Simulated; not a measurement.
# CuSmO2, r2SCAN +U: a self-consistent calculation at fixed positions

Program: an electronic-structure code (development build), plane waves with its own PAW datasets. The cell is a known structure type with other elements put in, at an estimated volume. It was generated, and needn't be a real material.

## Input

Lengths are in Å, energies in eV and positions fractional. Keys for the starting density, mixing and convergence are left out.

```yaml
crystal:
  lattice:
    - [3.798701, 0.0, 0.0]
    - [-1.899351, 3.289774, 0.0]
    - [0.0, -2.19318, 5.653419]
  atoms:
    - { symbol: Cu, position: [0.0, 0.0, 0.0] }
    - { symbol: Sm, position: [0.5, 0.0, 0.5] }
    - { symbol: O, position: [0.108, 0.216, 0.324] }
    - { symbol: O, position: [0.892, 0.784, 0.676] }
kpoints:
  mp_grid: { grid: [6, 6, 3], shift: [0.0, 0.0, 0.5] }
magnetization:
  spin_polarized: false
scf:
  occupations: { method: fermi_dirac, width: 0.0107 }
hamiltonian:
  pseudopotentials: { kind: paw }
  xc: r2scan
  hubbard:
    projectors: all-electron-ortho-atomic
    sites:
      - { species: Cu, l: d, u_eff: 1.68 }
      - { species: Sm, l: f, u_eff: 3.1 }
basis:
  ecutwfc: 500
```

## Result

- Free energy: -16024.1887 eV per cell, -4006.0472 eV per atom (its zero depends on the PAW datasets)
- Energy extrapolated to zero smearing: -16024.1878 eV per cell
- Valence electrons: 47
- k-points at the start of the run: 56 (the crystal's symmetry wasn't imposed)
- Spin: not polarised

Electrons near each atom are the smooth valence density's integral over a sphere (radii in Å: Cu 1.40, Sm 1.40, O 0.95). The spheres may overlap, only waves up to 11 Å⁻¹ are summed, and the values aren't ionic charges.

| Atom | Electrons |
|---|---|
| Cu 1 | 19.00 |
| Sm 2 | 13.56 |
| O 3 | 5.70 |
| O 4 | 5.70 |

Eigenvalues of the Hubbard occupation matrices (for one spin):

- Cu 1 3d: 0.85 0.98 0.99 1.00 1.00
- Sm 2 4f: 0.00 0.01 0.01 0.03 0.59 1.00 1.00

Long-wave Fourier components of the smooth valence density, as its integral over the cell times exp(-iG·r), in electrons:

| h k l | d, Å | Re | Im |
|---|---|---|---|
| 0 0 1 | 5.653 | -0.56 | 0.00 |
| 0 1 -1 | 3.230 | 13.2 | 0.00 |
| 1 -1 0 | 3.230 | 13.2 | 0.00 |
| 1 0 0 | 3.230 | 13.2 | 0.00 |
| 0 1 0 | 3.067 | 25.5 | 0.00 |
| 1 -1 1 | 3.067 | 25.4 | 0.00 |
| 1 0 -1 | 3.067 | 25.4 | 0.00 |
| 0 0 2 | 2.827 | 17.2 | 0.00 |
| 1 -1 -1 | 2.599 | 13.6 | 0.00 |
| 0 1 -2 | 2.599 | 13.6 | 0.00 |
| 1 0 1 | 2.599 | 13.6 | 0.00 |
| 0 1 1 | 2.362 | -1.02 | 0.00 |
| 1 -1 2 | 2.362 | -1.00 | 0.00 |
| 1 0 -2 | 2.362 | -1.00 | 0.00 |

This state isn't known to be the ground state.
